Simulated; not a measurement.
# Lu, PBE: a self-consistent calculation at fixed positions

Program: an electronic-structure code (development build), plane waves with its own PAW datasets. The system is an isolated atom, molecule or cluster in a periodic box.

## Input

Lengths are in Å, energies in eV and positions fractional. Keys for the starting density, mixing and convergence are left out.

```yaml
crystal:
  lattice:
    - [8.278363, 0.0, 0.0]
    - [0.0, 9.61631, 0.0]
    - [0.0, 0.0, 6.011321]
  atoms:
    - { symbol: Lu, position: [0.80546, 0.690047, 0.691534] }
kpoints:
  mp_grid: { grid: [1, 1, 1], shift: [0.0, 0.0, 0.0] }
magnetization:
  spin_polarized: false
scf:
  occupations: { method: fermi_dirac }
  lower_state_search: "off"
hamiltonian:
  pseudopotentials: { kind: paw }
  xc: pbe
basis:
  ecutwfc: 420
```

## Result

- Free energy: -14728.7591 eV per cell, -14728.7591 eV per atom (its zero depends on the PAW datasets)
- Energy extrapolated to zero smearing: -14728.6305 eV per cell
- Valence electrons: 25
- k-points at the start of the run: 1
- Spin: not polarised

Electrons near each atom are the smooth valence density's integral over a sphere (radii in Å: Lu 1.40). The spheres may overlap, only waves up to 11 Å⁻¹ are summed, and the values aren't ionic charges.

| Atom | Electrons |
|---|---|
| Lu 1 | 22.66 |

Long-wave Fourier components of the smooth valence density, as its integral over the cell times exp(-iG·r), in electrons:

| h k l | d, Å | Re | Im |
|---|---|---|---|
| 0 1 0 | 9.616 | -8.73 | 22.1 |
| 1 0 0 | 8.278 | 7.96 | 21.9 |
| 1 1 0 | 6.274 | -22.3 | -0.63 |
| 1 -1 0 | 6.274 | 16.7 | -14.8 |
| 0 0 1 | 6.011 | -7.88 | 20.5 |
| 0 1 1 | 5.097 | -15.5 | -14.3 |
| 0 1 -1 | 5.097 | 21.1 | 0.20 |
| 1 0 1 | 4.864 | -20.8 | -0.39 |
| 1 0 -1 | 4.864 | 15.7 | -13.7 |
| 0 2 0 | 4.808 | -15.3 | -14.3 |
| 1 1 1 | 4.340 | 7.75 | -18.6 |
| 1 1 -1 | 4.340 | 6.69 | 19.0 |
| 1 -1 1 | 4.340 | 7.04 | 18.8 |
| 1 -1 -1 | 4.340 | -17.8 | -9.25 |

This state isn't known to be the ground state.
